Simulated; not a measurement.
# Ba3As4Sr4, a composed functional: a self-consistent calculation at fixed positions

Program: an electronic-structure code (development build), plane waves with its own PAW datasets. The cell is a known structure type with other elements put in, then strained and with its atoms displaced. It was generated, and needn't be a real material.

## Input

Lengths are in Å, energies in eV and positions fractional. Keys for the starting density, mixing and convergence are left out.

```yaml
crystal:
  lattice:
    - [-0.24799, 7.884095, 0.26824]
    - [5.366259, -0.162598, -0.18944]
    - [2.874164, 3.568278, -9.017185]
  atoms:
    - { symbol: Ba, position: [0.004813, 0.00071, 0.007927] }
    - { symbol: Ba, position: [0.627997, 0.135996, 0.732011] }
    - { symbol: Ba, position: [0.35227, 0.827428, 0.270164] }
    - { symbol: As, position: [0.656688, 0.51413, 0.984021] }
    - { symbol: As, position: [0.290006, 0.451421, 0.028993] }
    - { symbol: As, position: [0.207977, 0.201925, 0.598421] }
    - { symbol: As, position: [0.764782, 0.783393, 0.424609] }
    - { symbol: Sr, position: [0.63036, 0.33094, 0.335806] }
    - { symbol: Sr, position: [0.029487, 0.325384, 0.355102] }
    - { symbol: Sr, position: [0.36488, 0.676724, 0.643621] }
    - { symbol: Sr, position: [0.973544, 0.678793, 0.636879] }
kpoints:
  mp_grid: { grid: [3, 4, 2], shift: [0.5, 0.5, 0.0] }
magnetization:
  spin_polarized: false
scf:
  occupations: { method: fermi_dirac }
  lower_state_search: "off"
hamiltonian:
  pseudopotentials: { kind: paw }
  xc: { exchange: r2scan, correlation: pbe }
basis:
  ecutwfc: 500
```

## Result

- Free energy: -51574.4825 eV per cell, -4688.5893 eV per atom (its zero depends on the PAW datasets)
- Energy extrapolated to zero smearing: -51574.3279 eV per cell
- Valence electrons: 130
- k-points at the start of the run: 12
- Spin: not polarised

Electrons near each atom are the smooth valence density's integral over a sphere (radii in Å: Ba 1.40, As 1.40, Sr 1.40). The spheres may overlap, only waves up to 11 Å⁻¹ are summed, and the values aren't ionic charges.

| Atom | Electrons |
|---|---|
| Ba 1 | 7.33 |
| Ba 2 | 7.37 |
| Ba 3 | 7.40 |
| As 4 | 13.86 |
| As 5 | 13.90 |
| As 6 | 14.09 |
| As 7 | 14.09 |
| Sr 8 | 8.09 |
| Sr 9 | 8.13 |
| Sr 10 | 8.13 |
| Sr 11 | 8.12 |

Long-wave Fourier components of the smooth valence density, as its integral over the cell times exp(-iG·r), in electrons:

| h k l | d, Å | Re | Im |
|---|---|---|---|
| 0 0 1 | 9.026 | -10.9 | -0.76 |
| 1 0 0 | 7.380 | -3.26 | -2.73 |
| 1 0 1 | 7.047 | -3.67 | -1.81 |
| 0 1 1 | 5.225 | -15.0 | -1.62 |
| 0 1 0 | 5.038 | -18.2 | -1.40 |
| 1 0 -1 | 4.931 | -17.1 | -2.85 |
| 1 0 2 | 4.639 | -27.1 | -1.39 |
| 1 -1 0 | 4.548 | 25.3 | 2.14 |
| 0 0 2 | 4.513 | 22.8 | -4.82 |
| 1 1 1 | 4.307 | 19.9 | 0.88 |
| 1 -1 -1 | 4.223 | 0.05 | -1.37 |
| 0 1 2 | 4.138 | -20.0 | 1.59 |
| 2 0 1 | 3.931 | 5.99 | -1.91 |
| 1 -1 1 | 3.917 | 8.23 | 0.07 |

This state isn't known to be the ground state.
